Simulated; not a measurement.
# ScB2, PBE: a self-consistent calculation at fixed positions

Program: an electronic-structure code (development build), plane waves with its own PAW datasets. The cell is strained, with displaced atoms. It was generated, and needn't be a real material.

## Input

Lengths are in Å, energies in eV and positions fractional. Keys for the starting density, mixing and convergence are left out.

```yaml
crystal:
  lattice:
    - [1.64805, 2.753608, -0.004426]
    - [-1.494945, 2.665212, -0.031341]
    - [0.030077, -0.023075, 3.560405]
  atoms:
    - { symbol: Sc, position: [0.998231, 0.974968, 0.998954] }
    - { symbol: B, position: [0.32573, 0.342899, 0.519438] }
    - { symbol: B, position: [0.678876, 0.672984, 0.50707] }
kpoints:
  mp_grid: { grid: [6, 7, 5], shift: [0.5, 0.5, 0.5] }
magnetization:
  spin_polarized: false
scf:
  occupations: { method: gaussian, width: 0.0709 }
  lower_state_search: "off"
hamiltonian:
  pseudopotentials: { kind: paw }
  xc: pbe
basis:
  ecutwfc: 420
```

## Result

- Free energy: -2449.9704 eV per cell, -816.6568 eV per atom (its zero depends on the PAW datasets)
- Energy extrapolated to zero smearing: -2449.9690 eV per cell
- Valence electrons: 17
- k-points at the start of the run: 105
- Spin: not polarised

Electrons near each atom are the smooth valence density's integral over a sphere (radii in Å: Sc 1.40, B 1.15). The spheres may overlap, only waves up to 11 Å⁻¹ are summed, and the values aren't ionic charges.

| Atom | Electrons |
|---|---|
| Sc 1 | 9.92 |
| B 2 | 3.19 |
| B 3 | 3.18 |

Long-wave Fourier components of the smooth valence density, as its integral over the cell times exp(-iG·r), in electrons:

| h k l | d, Å | Re | Im |
|---|---|---|---|
| 0 0 1 | 3.560 | 3.74 | 0.36 |
| 1 0 0 | 2.784 | 4.79 | 0.08 |
| 1 1 0 | 2.706 | 4.37 | 1.07 |
| 0 1 0 | 2.651 | 4.41 | 0.96 |
| 1 0 1 | 2.202 | 5.32 | 0.01 |
| 1 0 -1 | 2.184 | 5.14 | 0.07 |
| 1 1 -1 | 2.169 | 5.31 | 0.74 |
| 0 1 -1 | 2.148 | 5.08 | 0.69 |
| 1 1 1 | 2.140 | 5.07 | 0.66 |
| 0 1 1 | 2.104 | 4.97 | 0.60 |
| 0 0 2 | 1.780 | 3.92 | -0.06 |
| 2 1 0 | 1.604 | 2.92 | 0.47 |
| 1 -1 0 | 1.569 | 2.72 | -0.38 |
| 1 2 0 | 1.527 | 2.41 | 0.77 |

This state isn't known to be the ground state.
